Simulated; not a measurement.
# F6CdTe, r2SCAN with spin-orbit coupling: a self-consistent calculation at fixed positions

Program: an electronic-structure code (development build), plane waves with its own PAW datasets. The cell is a known structure type with other elements put in, at an estimated volume. It was generated, and needn't be a real material.

## Input

Lengths are in Å, energies in eV and positions fractional. Keys for the starting density, mixing and convergence are left out.

```yaml
crystal:
  lattice:
    - [5.437382, 0.0, 0.0]
    - [-2.718691, 4.708913, 0.0]
    - [-2.718691, 1.569638, 5.178506]
  atoms:
    - { symbol: F, position: [0.248, 0.085, 0.787] }
    - { symbol: F, position: [0.915, 0.376, 0.787] }
    - { symbol: F, position: [0.624, 0.752, 0.787] }
    - { symbol: F, position: [0.752, 0.915, 0.213] }
    - { symbol: F, position: [0.085, 0.624, 0.213] }
    - { symbol: F, position: [0.376, 0.248, 0.213] }
    - { symbol: Cd, position: [0.5, 0.5, 0.5] }
    - { symbol: Te, position: [0.0, 0.0, 0.0] }
kpoints:
  mp_grid: { grid: [4, 4, 4], shift: [0.0, 0.0, 0.5] }
magnetization:
  noncollinear: true
  spin_orbit: true
scf:
  occupations: { method: methfessel_paxton, width: 0.227 }
hamiltonian:
  pseudopotentials: { kind: paw_fr }
  xc: r2scan
total_charge: -2
basis:
  ecutwfc: 500
```

## Result

- Free energy: -20086.9396 eV per cell, -2510.8675 eV per atom (its zero depends on the PAW datasets)
- Energy extrapolated to zero smearing: -20086.9414 eV per cell
- Valence electrons: 80
- k-points at the start of the run: 64 (the crystal's symmetry wasn't imposed)
- Spin: spinor wavefunctions, with every site's spin moment under 0.01 μB

Electrons near each atom are the smooth valence density's integral over a sphere (radii in Å: F 0.96, Cd 1.40, Te 1.40). The spheres may overlap, only waves up to 11 Å⁻¹ are summed, and the values aren't ionic charges.

| Atom | Electrons |
|---|---|
| F 1 | 6.79 |
| F 2 | 6.79 |
| F 3 | 6.79 |
| F 4 | 6.79 |
| F 5 | 6.79 |
| F 6 | 6.79 |
| Cd 7 | 18.87 |
| Te 8 | 14.60 |

Long-wave Fourier components of the smooth valence density, as its integral over the cell times exp(-iG·r), in electrons:

| h k l | d, Å | Re | Im |
|---|---|---|---|
| 0 0 1 | 5.178 | 4.44 | 0.00 |
| 0 1 0 | 4.506 | -2.54 | 0.00 |
| 1 -1 -1 | 4.506 | -2.54 | 0.00 |
| 1 0 0 | 4.506 | -2.54 | 0.00 |
| 0 1 1 | 4.027 | 30.0 | 0.00 |
| 1 0 -1 | 4.027 | 30.0 | 0.00 |
| 1 -1 0 | 4.027 | 30.0 | 0.00 |
| 0 1 -1 | 2.996 | 20.9 | 0.00 |
| 1 0 1 | 2.996 | 20.9 | 0.00 |
| 1 -1 -2 | 2.996 | 20.9 | 0.00 |
| 1 1 0 | 2.719 | 5.90 | 0.00 |
| 1 -2 -1 | 2.719 | 5.90 | 0.00 |
| 2 -1 -1 | 2.719 | 5.90 | 0.00 |
| 0 1 2 | 2.593 | -4.56 | 0.00 |

This state isn't known to be the ground state.
